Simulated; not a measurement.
# HgO3, a composed functional: a self-consistent calculation at fixed positions

Program: an electronic-structure code (development build), plane waves with its own PAW datasets. The system is an isolated atom, molecule or cluster in a periodic box.

## Input

Lengths are in Å, energies in eV and positions fractional. Keys for the starting density, mixing and convergence are left out.

```yaml
crystal:
  lattice:
    - [12.747252, 0.0, 0.0]
    - [0.0, 12.747252, 0.0]
    - [0.0, 0.0, 12.747252]
  atoms:
    - { symbol: Hg, position: [0.5, 0.5, 0.5] }
    - { symbol: O, position: [0.619874668, 0.5, 0.549246529] }
    - { symbol: O, position: [0.440062666, 0.603814508, 0.549246529] }
    - { symbol: O, position: [0.440062666, 0.396185492, 0.549246529] }
kpoints:
  mp_grid: { grid: [1, 1, 1], shift: [0, 0, 0] }
magnetization:
  spin_polarized: false
scf:
  occupations: { method: gaussian, width: 0.0326 }
hamiltonian:
  pseudopotentials: { kind: paw }
  xc:
    exchange: pbe
    correlation: pbe
    exx: { coeff: 0.351, omega: 0.135 }
basis:
  ecutwfc: 420
```

## Result

- Free energy: -15499.7438 eV per cell, -3874.9360 eV per atom (its zero depends on the PAW datasets)
- Valence electrons: 38
- k-points at the start of the run: 1
- Spin: not polarised

Electrons near each atom are the smooth valence density's integral over a sphere (radii in Å: Hg 1.40, O 0.95). The spheres may overlap, only waves up to 11 Å⁻¹ are summed, and the values aren't ionic charges.

| Atom | Electrons |
|---|---|
| Hg 1 | 20.79 |
| O 2 | 5.79 |
| O 3 | 5.79 |
| O 4 | 5.79 |

Long-wave Fourier components of the smooth valence density, as its integral over the cell times exp(-iG·r), in electrons:

| h k l | d, Å | Re | Im |
|---|---|---|---|
| 0 0 1 | 12.747 | -36.2 | 5.64 |
| 0 1 0 | 12.747 | -34.5 | 0.00 |
| 1 0 0 | 12.747 | -34.5 | -0.32 |
| 0 1 1 | 9.014 | 33.0 | -4.78 |
| 0 1 -1 | 9.014 | 33.0 | 4.78 |
| 1 0 1 | 9.014 | 33.1 | -4.48 |
| 1 0 -1 | 9.014 | 32.9 | 5.07 |
| 1 1 0 | 9.014 | 31.4 | -0.60 |
| 1 -1 0 | 9.014 | 31.4 | -0.60 |
| 1 1 1 | 7.360 | -29.8 | 4.56 |
| 1 1 -1 | 7.360 | -30.2 | -3.44 |
| 1 -1 1 | 7.360 | -29.8 | 4.56 |
| 1 -1 -1 | 7.360 | -30.2 | -3.44 |
| 0 0 2 | 6.374 | 31.3 | -10.1 |

This state isn't known to be the ground state.
